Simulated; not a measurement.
# Br4S4Sb4, r2SCAN with spin-orbit coupling: a self-consistent calculation at fixed positions

Program: an electronic-structure code (development build), plane waves with its own PAW datasets. The cell is strained, with displaced atoms. It was generated, and needn't be a real material.

## Input

Lengths are in Å, energies in eV and positions fractional. Keys for the starting density, mixing and convergence are left out.

```yaml
crystal:
  lattice:
    - [8.189481, 0.018691, -0.150025]
    - [0.02217, 9.968244, -0.096144]
    - [-0.072169, -0.038993, 3.802869]
  atoms:
    - { symbol: Br, position: [0.507345, 0.828722, 0.231552] }
    - { symbol: Br, position: [0.483424, 0.161124, 0.760365] }
    - { symbol: Br, position: [0.000606, 0.666223, 0.256792] }
    - { symbol: Br, position: [0.973029, 0.332587, 0.748837] }
    - { symbol: S, position: [0.827295, 0.044367, 0.284678] }
    - { symbol: S, position: [0.155628, 0.957783, 0.745603] }
    - { symbol: S, position: [0.320114, 0.467919, 0.292383] }
    - { symbol: S, position: [0.663951, 0.547138, 0.751779] }
    - { symbol: Sb, position: [0.124049, 0.135627, 0.27981] }
    - { symbol: Sb, position: [0.876473, 0.865331, 0.788464] }
    - { symbol: Sb, position: [0.628565, 0.369042, 0.229504] }
    - { symbol: Sb, position: [0.36374, 0.631924, 0.716582] }
kpoints:
  mp_grid: { grid: [3, 2, 5], shift: [0.0, 0.0, 0.0] }
magnetization:
  noncollinear: true
  spin_orbit: true
scf:
  occupations: { method: fermi_dirac, width: 0.1116 }
hamiltonian:
  pseudopotentials: { kind: paw_fr }
  xc: r2scan
basis:
  ecutwfc: 500
```

## Result

- Free energy: -40737.9729 eV per cell, -3394.8311 eV per atom (its zero depends on the PAW datasets)
- Energy extrapolated to zero smearing: -40737.9725 eV per cell
- Valence electrons: 112
- k-points at the start of the run: 16
- Spin: spinor wavefunctions, with every site's spin moment under 0.01 μB

Electrons near each atom are the smooth valence density's integral over a sphere (radii in Å: Br 1.40, S 1.32, Sb 1.40). The spheres may overlap, only waves up to 11 Å⁻¹ are summed, and the values aren't ionic charges.

| Atom | Electrons |
|---|---|
| Br 1 | 6.06 |
| Br 2 | 6.04 |
| Br 3 | 6.07 |
| Br 4 | 6.06 |
| S 5 | 5.29 |
| S 6 | 5.35 |
| S 7 | 5.39 |
| S 8 | 5.29 |
| Sb 9 | 12.86 |
| Sb 10 | 12.91 |
| Sb 11 | 12.81 |
| Sb 12 | 13.00 |

Long-wave Fourier components of the smooth valence density, as the integral over the cell of the density times exp(-iG·r), in electrons:

| h k l | d, Å | Re | Im |
|---|---|---|---|
| 0 1 0 | 9.967 | -0.47 | 0.65 |
| 1 0 0 | 8.185 | 1.42 | 0.24 |
| 1 1 0 | 6.338 | 22.4 | 0.11 |
| 1 -1 0 | 6.313 | 21.0 | 0.34 |
| 0 2 0 | 4.983 | 0.18 | -1.19 |
| 1 2 0 | 4.264 | -26.4 | 0.03 |
| 1 -2 0 | 4.249 | 25.2 | -0.84 |
| 2 0 0 | 4.093 | 7.62 | 1.09 |
| 0 0 1 | 3.800 | -1.52 | -0.02 |
| 2 1 0 | 3.791 | -23.0 | -0.43 |
| 2 -1 0 | 3.781 | 27.4 | -0.07 |
| 0 1 -1 | 3.575 | 20.8 | 0.77 |
| 0 1 1 | 3.528 | -18.0 | 1.54 |
| 1 0 -1 | 3.497 | -0.63 | 5.26 |

This state isn't known to be the ground state.
